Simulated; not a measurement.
# O8CdSe2, a composed functional: a self-consistent calculation at fixed positions

Program: an electronic-structure code (development build), plane waves with its own PAW datasets. The cell is a known structure type with other elements put in, then strained and with its atoms displaced. It was generated, and needn't be a real material.

## Input

Lengths are in Å, energies in eV and positions fractional. Keys for the starting density, mixing and convergence are left out.

```yaml
crystal:
  lattice:
    - [5.346144, -0.040316, 0.006676]
    - [-2.707987, 4.418387, 0.062191]
    - [0.030678, -2.848267, 5.48919]
  atoms:
    - { symbol: O, position: [0.769854, 0.580036, 0.394] }
    - { symbol: O, position: [0.20799, 0.418455, 0.599384] }
    - { symbol: Cd, position: [0.99484, 0.997354, 0.998982] }
    - { symbol: Se, position: [0.626132, 0.252955, 0.89269] }
    - { symbol: Se, position: [0.368789, 0.753187, 0.124355] }
    - { symbol: O, position: [0.734782, 0.005766, 0.742114] }
    - { symbol: O, position: [0.72817, 0.480782, 0.764208] }
    - { symbol: O, position: [0.270703, 0.015535, 0.769216] }
    - { symbol: O, position: [0.261138, 0.969121, 0.23028] }
    - { symbol: O, position: [0.71793, 0.963446, 0.239187] }
    - { symbol: O, position: [0.270845, 0.524036, 0.245991] }
kpoints:
  mp_grid: { grid: [4, 5, 3], shift: [0.5, 0.5, 0.5] }
magnetization:
  spin_polarized: false
scf:
  occupations: { method: fermi_dirac }
  lower_state_search: "off"
hamiltonian:
  pseudopotentials: { kind: paw }
  xc: { exchange: r2scan, correlation: pbe }
basis:
  ecutwfc: 500
```

## Result

- Free energy: -23742.9461 eV per cell, -2158.4496 eV per atom (its zero depends on the PAW datasets)
- Energy extrapolated to zero smearing: -23742.7530 eV per cell
- Valence electrons: 100
- k-points at the start of the run: 30
- Spin: not polarised

Electrons near each atom are the smooth valence density's integral over a sphere (radii in Å: O 0.95, Cd 1.40, Se 1.40). The spheres may overlap, only waves up to 11 Å⁻¹ are summed, and the values aren't ionic charges.

| Atom | Electrons |
|---|---|
| O 1 | 5.12 |
| O 2 | 5.10 |
| Cd 3 | 19.29 |
| Se 4 | 18.16 |
| Se 5 | 19.36 |
| O 6 | 5.78 |
| O 7 | 5.99 |
| O 8 | 5.90 |
| O 9 | 6.15 |
| O 10 | 5.93 |
| O 11 | 6.03 |

Long-wave Fourier components of the smooth valence density, as its integral over the cell times exp(-iG·r), in electrons:

| h k l | d, Å | Re | Im |
|---|---|---|---|
| 0 0 1 | 5.531 | 31.0 | -1.16 |
| 1 -1 0 | 4.448 | -1.08 | -0.08 |
| 1 0 0 | 4.396 | -3.32 | 0.30 |
| 0 1 -1 | 4.218 | 0.01 | -0.56 |
| 1 -1 1 | 4.000 | 15.7 | -1.23 |
| 1 0 -1 | 3.950 | 17.2 | -1.02 |
| 0 1 0 | 3.934 | 16.8 | 1.80 |
| 1 -1 -1 | 3.101 | -14.2 | -3.39 |
| 1 0 1 | 3.089 | -13.2 | 1.14 |
| 0 1 -2 | 2.973 | -14.3 | -1.65 |
| 0 0 2 | 2.765 | -7.71 | -0.46 |
| 0 1 1 | 2.688 | 37.4 | -0.21 |
| 1 -1 2 | 2.675 | 35.6 | 0.30 |
| 2 -1 0 | 2.673 | 31.7 | 3.18 |

This state isn't known to be the ground state.
